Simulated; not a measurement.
# Ba4As4Ni2, r2SCAN: a self-consistent calculation at fixed positions

Program: an electronic-structure code (development build), plane waves with its own PAW datasets. The cell is a known structure type with other elements put in, then strained and with its atoms displaced. It was generated, and needn't be a real material.

## Input

Lengths are in Å, energies in eV and positions fractional. Keys for the starting density, mixing and convergence are left out.

```yaml
crystal:
  lattice:
    - [6.468833, 0.008265, -0.027638]
    - [3.225743, -6.782838, -0.01465]
    - [0.024034, -0.000689, -5.672745]
  atoms:
    - { symbol: Ba, position: [0.410724, 0.185306, 0.760965] }
    - { symbol: Ba, position: [0.586671, 0.81748, 0.253348] }
    - { symbol: Ba, position: [0.801611, 0.416163, 0.746991] }
    - { symbol: Ba, position: [0.215512, 0.59484, 0.247886] }
    - { symbol: As, position: [0.278882, 0.796486, 0.756675] }
    - { symbol: As, position: [0.711636, 0.209005, 0.258028] }
    - { symbol: As, position: [0.075738, 0.209569, 0.243372] }
    - { symbol: As, position: [0.925825, 0.789834, 0.740186] }
    - { symbol: Ni, position: [0.997554, 0.003163, 0.00546] }
    - { symbol: Ni, position: [0.010969, 0.995864, 0.488741] }
kpoints:
  mp_grid: { grid: [3, 3, 3], shift: [0.0, 0.5, 0.5] }
magnetization:
  spin_polarized: false
scf:
  occupations: { method: fermi_dirac }
  lower_state_search: "off"
hamiltonian:
  pseudopotentials: { kind: paw }
  xc: r2scan
basis:
  ecutwfc: 500
```

## Result

- Free energy: -55014.0284 eV per cell, -5501.4028 eV per atom (its zero depends on the PAW datasets)
- Energy extrapolated to zero smearing: -55013.9326 eV per cell
- Valence electrons: 136
- k-points at the start of the run: 14
- Spin: not polarised

Electrons near each atom are the smooth valence density's integral over a sphere (radii in Å: Ba 1.40, As 1.40, Ni 1.38). The spheres may overlap, only waves up to 11 Å⁻¹ are summed, and the values aren't ionic charges.

| Atom | Electrons |
|---|---|
| Ba 1 | 7.42 |
| Ba 2 | 7.43 |
| Ba 3 | 7.46 |
| Ba 4 | 7.48 |
| As 5 | 14.44 |
| As 6 | 14.39 |
| As 7 | 14.42 |
| As 8 | 14.39 |
| Ni 9 | 18.05 |
| Ni 10 | 18.06 |

Long-wave Fourier components of the smooth valence density, as its integral over the cell times exp(-iG·r), in electrons:

| h k l | d, Å | Re | Im |
|---|---|---|---|
| 0 1 0 | 6.787 | 41.4 | 0.39 |
| 1 0 0 | 5.845 | 43.0 | -1.49 |
| 1 1 0 | 5.834 | 43.4 | -0.83 |
| 0 0 1 | 5.673 | -0.05 | -1.78 |
| 0 1 1 | 4.353 | -30.8 | -2.83 |
| 0 1 -1 | 4.352 | 31.0 | 0.36 |
| 1 0 1 | 4.086 | 7.25 | -1.04 |
| 1 1 1 | 4.083 | -8.06 | -3.00 |
| 1 0 -1 | 4.056 | -7.90 | -0.49 |
| 1 1 -1 | 4.051 | 7.67 | 1.60 |
| 1 -1 0 | 3.712 | 16.2 | -1.93 |
| 1 2 0 | 3.703 | 17.3 | 0.19 |
| 0 2 0 | 3.393 | -10.8 | 0.60 |
| 2 1 0 | 3.234 | 15.9 | -2.95 |

This state isn't known to be the ground state.
